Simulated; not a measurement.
# Sn2Co2S8Cu4, PBE +U: a self-consistent calculation at fixed positions

Program: an electronic-structure code (development build), plane waves with its own PAW datasets. The cell is strained, with displaced atoms. It was generated, and needn't be a real material.

## Input

Lengths are in Å, energies in eV and positions fractional. Keys for the starting density, mixing and convergence are left out.

```yaml
crystal:
  lattice:
    - [-2.456976, 7.913763, 5.210727]
    - [5.325169, 0.046606, 0.135727]
    - [2.550189, 2.516431, -4.981839]
  atoms:
    - { symbol: Sn, position: [0.238792, 0.494915, 0.244451] }
    - { symbol: Sn, position: [0.751955, 0.511748, 0.745557] }
    - { symbol: Co, position: [0.004946, 0.984997, 0.004966], spin: 3.0 }
    - { symbol: Co, position: [0.488345, 0.00135, 0.508508], spin: 3.0 }
    - { symbol: S, position: [0.198908, 0.3843, 0.91458] }
    - { symbol: S, position: [0.670632, 0.417641, 0.402331] }
    - { symbol: S, position: [0.320139, 0.128766, 0.5939] }
    - { symbol: S, position: [0.808852, 0.075537, 0.073288] }
    - { symbol: S, position: [0.434699, 0.867228, 0.197329] }
    - { symbol: S, position: [0.949723, 0.920457, 0.671281] }
    - { symbol: S, position: [0.057277, 0.651498, 0.300589] }
    - { symbol: S, position: [0.549703, 0.611492, 0.837551] }
    - { symbol: Cu, position: [0.386506, 0.248396, 0.867859], spin: 1.0 }
    - { symbol: Cu, position: [0.885593, 0.269008, 0.310449], spin: 1.0 }
    - { symbol: Cu, position: [0.135269, 0.750751, 0.614542], spin: 1.0 }
    - { symbol: Cu, position: [0.615674, 0.743327, 0.132278], spin: 1.0 }
kpoints:
  mp_grid: { grid: [2, 4, 3], shift: [0.5, 0.5, 0.5] }
magnetization:
  spin_polarized: true
scf:
  occupations: { method: fermi_dirac }
hamiltonian:
  pseudopotentials: { kind: paw }
  xc: pbe
  hubbard:
    sites:
      - { species: Co, l: d, u_eff: 2.21 }
      - { species: Cu, l: d, u_eff: 2.3 }
    projectors: all-electron-ortho-atomic
basis:
  ecutwfc: 420
```

## Result

- Free energy: -56016.5623 eV per cell, -3501.0351 eV per atom (its zero depends on the PAW datasets)
- Energy extrapolated to zero smearing: -56016.5400 eV per cell
- Valence electrons: 186
- k-points at the start of the run: 12
- Spin: collinear
- Total spin moment of the cell: about 5.9 μB

Electrons near each atom are the smooth valence density's integral over a sphere (radii in Å: Sn 1.40, Co 1.39, S 1.32, Cu 1.40). The spheres may overlap, only waves up to 11 Å⁻¹ are summed, and the values aren't ionic charges. The spin moments are the program's own, from other spheres that don't overlap.

| Atom | Electrons | Spin moment, μB |
|---|---|---|
| Sn 1 | 12.66 | 0.01 |
| Sn 2 | 12.43 | 0.01 |
| Co 3 | 16.96 | 2.02 |
| Co 4 | 16.65 | 2.16 |
| S 5 | 5.64 | 0.06 |
| S 6 | 5.78 | 0.04 |
| S 7 | 5.89 | 0.06 |
| S 8 | 5.70 | 0.06 |
| S 9 | 5.64 | 0.07 |
| S 10 | 5.52 | 0.08 |
| S 11 | 5.86 | 0.06 |
| S 12 | 5.68 | 0.05 |
| Cu 13 | 19.42 | 0.06 |
| Cu 14 | 18.94 | 0.06 |
| Cu 15 | 18.99 | 0.07 |
| Cu 16 | 19.58 | 0.06 |

Long-wave Fourier components of the smooth valence density, as its integral over the cell times exp(-iG·r), in electrons:

| h k l | d, Å | Re | Im |
|---|---|---|---|
| 1 0 0 | 9.449 | -1.74 | -4.15 |
| 0 0 1 | 5.583 | 4.81 | -4.90 |
| 1 0 -1 | 5.098 | -17.9 | 12.0 |
| 0 1 0 | 4.819 | 6.19 | 3.31 |
| 2 0 0 | 4.724 | 13.8 | 0.30 |
| 1 -1 -1 | 4.620 | 2.39 | 1.66 |
| 1 -1 0 | 4.613 | 1.06 | -3.58 |
| 0 1 1 | 4.577 | 0.06 | -0.96 |
| 1 0 1 | 4.560 | 15.0 | -0.57 |
| 1 1 0 | 4.031 | 0.24 | -2.36 |
| 2 0 -1 | 3.856 | 3.30 | 6.11 |
| 2 -1 -1 | 3.824 | -1.35 | -10.5 |
| 1 1 1 | 3.752 | -17.0 | -2.18 |
| 2 -1 0 | 3.693 | -17.4 | 6.73 |

A later search on this cell and these settings reached a state 4.0 meV per atom lower, so the state above isn't the ground state.
